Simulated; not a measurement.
# PrO2, PBE +U with spin-orbit coupling: a self-consistent calculation at fixed positions

Program: an electronic-structure code (development build), plane waves with its own PAW datasets. The cell is a known structure type with other elements put in, at an estimated volume. It was generated, and needn't be a real material.

## Input

Lengths are in Å, energies in eV and positions fractional. Keys for the starting density, mixing and convergence are left out.

```yaml
crystal:
  lattice:
    - [0.0, 2.67265653, 2.67265653]
    - [2.67265653, 0.0, 2.67265653]
    - [2.67265653, 2.67265653, 0.0]
  atoms:
    - { symbol: Pr, position: [0.0, 0.0, 0.0] }
    - { symbol: O, position: [0.25, 0.25, 0.25] }
    - { symbol: O, position: [0.75, 0.75, 0.75] }
kpoints:
  mp_grid: { grid: [6, 6, 6], shift: [0.0, 0.0, 0.0] }
magnetization:
  noncollinear: true
  spin_orbit: true
scf:
  occupations: { method: fermi_dirac, width: 0.0276 }
hamiltonian:
  pseudopotentials: { kind: paw_fr }
  xc: pbe
  hubbard:
    projectors: all-electron-ortho-atomic
    sites: [{ species: Pr, l: f, u_eff: 4.18 }]
basis:
  ecutwfc: 420
```

## Result

- Free energy: -8077.6933 eV per cell, -2692.5644 eV per atom (its zero depends on the PAW datasets)
- Energy extrapolated to zero smearing: -8077.6903 eV per cell
- Valence electrons: 25
- k-points at the start of the run: 112 (the crystal's symmetry wasn't imposed)
- Spin: spinor wavefunctions, with every site's spin moment under 0.01 μB

Electrons near each atom are the smooth valence density's integral over a sphere (radii in Å: Pr 1.40, O 0.95). The spheres may overlap, only waves up to 11 Å⁻¹ are summed, and the values aren't ionic charges.

| Atom | Electrons |
|---|---|
| Pr 1 | 10.57 |
| O 2 | 5.72 |
| O 3 | 5.72 |

Eigenvalues of the Hubbard occupation matrices (spin and orbital together):

- Pr 1 4f: 0.03 0.03 0.03 0.03 0.03 0.03 0.04 0.04 0.05 0.05 0.14 0.14 0.68 0.68

Long-wave Fourier components of the smooth valence density, as its integral over the cell times exp(-iG·r), in electrons:

| h k l | d, Å | Re | Im |
|---|---|---|---|
| 0 0 1 | 3.086 | 5.78 | 0.00 |
| 0 1 0 | 3.086 | 5.78 | 0.00 |
| 1 0 0 | 3.086 | 5.78 | 0.00 |
| 1 1 1 | 3.086 | 5.78 | 0.00 |
| 0 1 1 | 2.673 | -3.77 | 0.00 |
| 1 0 1 | 2.673 | -3.77 | 0.00 |
| 1 1 0 | 2.673 | -3.77 | 0.00 |
| 0 1 -1 | 1.890 | 7.47 | 0.00 |
| 1 0 -1 | 1.890 | 7.47 | 0.00 |
| 1 1 2 | 1.890 | 7.47 | 0.00 |
| 1 2 1 | 1.890 | 7.47 | 0.00 |
| 1 -1 0 | 1.890 | 7.47 | 0.00 |
| 2 1 1 | 1.890 | 7.47 | 0.00 |
| 0 1 2 | 1.612 | 0.83 | 0.00 |

A later search on this cell and these settings reached a state 293 meV per atom lower, so the state above isn't the ground state. An open f shell has many self-consistent states, and a run often ends in a higher one.
